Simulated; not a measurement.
# Pt4In2Sr4, PBE: a self-consistent calculation at fixed positions

Program: an electronic-structure code (development build), plane waves with its own PAW datasets. The cell is strained, with displaced atoms. It was generated, and needn't be a real material.

## Input

Lengths are in Å, energies in eV and positions fractional. Keys for the starting density, mixing and convergence are left out.

```yaml
crystal:
  lattice:
    - [5.01171, 2.925262, -0.061115]
    - [5.004859, -2.913518, -0.187738]
    - [2.041374, -0.168739, -8.213171]
  atoms:
    - { symbol: Pt, position: [0.277447, 0.007473, 0.996456] }
    - { symbol: Pt, position: [0.988881, 0.706688, 0.498203] }
    - { symbol: Pt, position: [0.738354, 0.000186, 0.990237] }
    - { symbol: Pt, position: [0.022932, 0.249689, 0.515793] }
    - { symbol: In, position: [0.117569, 0.855392, 0.754172] }
    - { symbol: In, position: [0.885417, 0.112858, 0.241139] }
    - { symbol: Sr, position: [0.490842, 0.193317, 0.657311] }
    - { symbol: Sr, position: [0.792797, 0.506835, 0.837363] }
    - { symbol: Sr, position: [0.483911, 0.844269, 0.341703] }
    - { symbol: Sr, position: [0.23224, 0.503064, 0.134184] }
kpoints:
  mp_grid: { grid: [4, 4, 3], shift: [0.5, 0.0, 0.0] }
magnetization:
  spin_polarized: false
scf:
  occupations: { method: fermi_dirac }
  lower_state_search: "off"
hamiltonian:
  pseudopotentials: { kind: paw }
  xc: pbe
basis:
  ecutwfc: 420
```

## Result

- Free energy: -75471.5505 eV per cell, -7547.1551 eV per atom (its zero depends on the PAW datasets)
- Energy extrapolated to zero smearing: -75471.4816 eV per cell
- Valence electrons: 138
- k-points at the start of the run: 24
- Spin: not polarised

Electrons near each atom are the smooth valence density's integral over a sphere (radii in Å: Pt 1.40, In 1.40, Sr 1.40). The spheres may overlap, only waves up to 11 Å⁻¹ are summed, and the values aren't ionic charges.

| Atom | Electrons |
|---|---|
| Pt 1 | 17.05 |
| Pt 2 | 17.05 |
| Pt 3 | 17.08 |
| Pt 4 | 17.09 |
| In 5 | 11.74 |
| In 6 | 11.64 |
| Sr 7 | 8.15 |
| Sr 8 | 8.15 |
| Sr 9 | 8.14 |
| Sr 10 | 8.13 |

Long-wave Fourier components of the smooth valence density, as its integral over the cell times exp(-iG·r), in electrons:

| h k l | d, Å | Re | Im |
|---|---|---|---|
| 0 0 1 | 8.154 | 1.85 | 3.81 |
| 1 0 0 | 5.024 | 30.1 | -2.44 |
| 0 1 0 | 4.966 | 32.4 | -0.17 |
| 1 1 0 | 4.830 | 0.11 | 2.02 |
| 1 1 1 | 4.745 | 5.13 | 0.61 |
| 0 1 1 | 4.610 | 18.9 | -1.84 |
| 1 0 1 | 4.485 | -20.3 | 2.89 |
| 1 0 -1 | 4.096 | -24.0 | -1.00 |
| 0 0 2 | 4.077 | 26.7 | -1.34 |
| 0 1 -1 | 3.949 | 23.6 | 2.16 |
| 1 1 -1 | 3.743 | 4.90 | 2.83 |
| 1 1 2 | 3.626 | -8.34 | -1.82 |
| 0 1 2 | 3.458 | -1.84 | 1.16 |
| 1 0 2 | 3.335 | 1.87 | -3.95 |

This state isn't known to be the ground state.
